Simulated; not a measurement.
# O2CoLi, a composed functional: a self-consistent calculation at fixed positions

Program: an electronic-structure code (development build), plane waves with its own PAW datasets. The cell is strained, with displaced atoms. It was generated, and needn't be a real material.

## Input

Lengths are in Å, energies in eV and positions fractional. Keys for the starting density, mixing and convergence are left out.

```yaml
crystal:
  lattice:
    - [1.381948, 2.42953, -0.030698]
    - [-1.386606, 2.432219, -0.032698]
    - [0.004881, -1.681491, 4.748717]
  atoms:
    - { symbol: O, position: [0.152246, 0.318889, 0.704752] }
    - { symbol: O, position: [0.768208, 0.799786, 0.295716] }
    - { symbol: Co, position: [0.969605, 0.999039, 0.987738] }
    - { symbol: Li, position: [0.48594, 0.480851, 0.486701] }
kpoints:
  mp_grid: { grid: [5, 5, 3], shift: [0, 0, 0] }
magnetization:
  spin_polarized: false
scf:
  occupations: { method: fermi_dirac }
hamiltonian:
  pseudopotentials: { kind: paw }
  xc:
    exchange: pbe
    correlation: pbe
    exx: { coeff: 0.357, omega: 0.212 }
basis:
  ecutwfc: 420
```

## Result

The hybrid ran on the mesh above. Its free energy and density were then corrected to a 7×7×4 mesh, by adding the change that a PBE run showed between the two meshes.

- Free energy: -6461.4122 eV per cell, -1615.3530 eV per atom (its zero depends on the PAW datasets)
- Valence electrons: 32
- k-points at the start of the run: 38
- Spin: not polarised

Electrons near each atom are the smooth valence density's integral over a sphere (radii in Å: O 0.95, Co 1.39, Li 1.40). The spheres may overlap, only waves up to 11 Å⁻¹ are summed, and the values aren't ionic charges.

| Atom | Electrons |
|---|---|
| O 1 | 5.68 |
| O 2 | 5.67 |
| Co 3 | 16.56 |
| Li 4 | 5.43 |

Long-wave Fourier components of the smooth valence density, as its integral over the cell times exp(-iG·r), in electrons:

| h k l | d, Å | Re | Im |
|---|---|---|---|
| 0 0 1 | 4.726 | 9.15 | 0.91 |
| 1 1 -1 | 2.406 | 9.00 | 1.10 |
| 0 1 0 | 2.368 | 8.70 | 0.00 |
| 1 0 0 | 2.365 | 11.5 | 2.56 |
| 0 0 2 | 2.363 | 6.11 | 1.99 |
| 0 1 -1 | 2.290 | 5.95 | 1.79 |
| 1 0 -1 | 2.284 | 5.29 | -0.57 |
| 1 1 0 | 2.281 | 5.23 | 3.27 |
| 1 1 -2 | 2.029 | 17.0 | -0.22 |
| 1 0 1 | 1.979 | 15.1 | 3.91 |
| 0 1 1 | 1.979 | 16.2 | -1.00 |
| 0 1 -2 | 1.848 | 10.3 | -2.39 |
| 1 0 -2 | 1.844 | 8.50 | 0.71 |
| 1 1 1 | 1.822 | 10.0 | 1.62 |

This state isn't known to be the ground state.
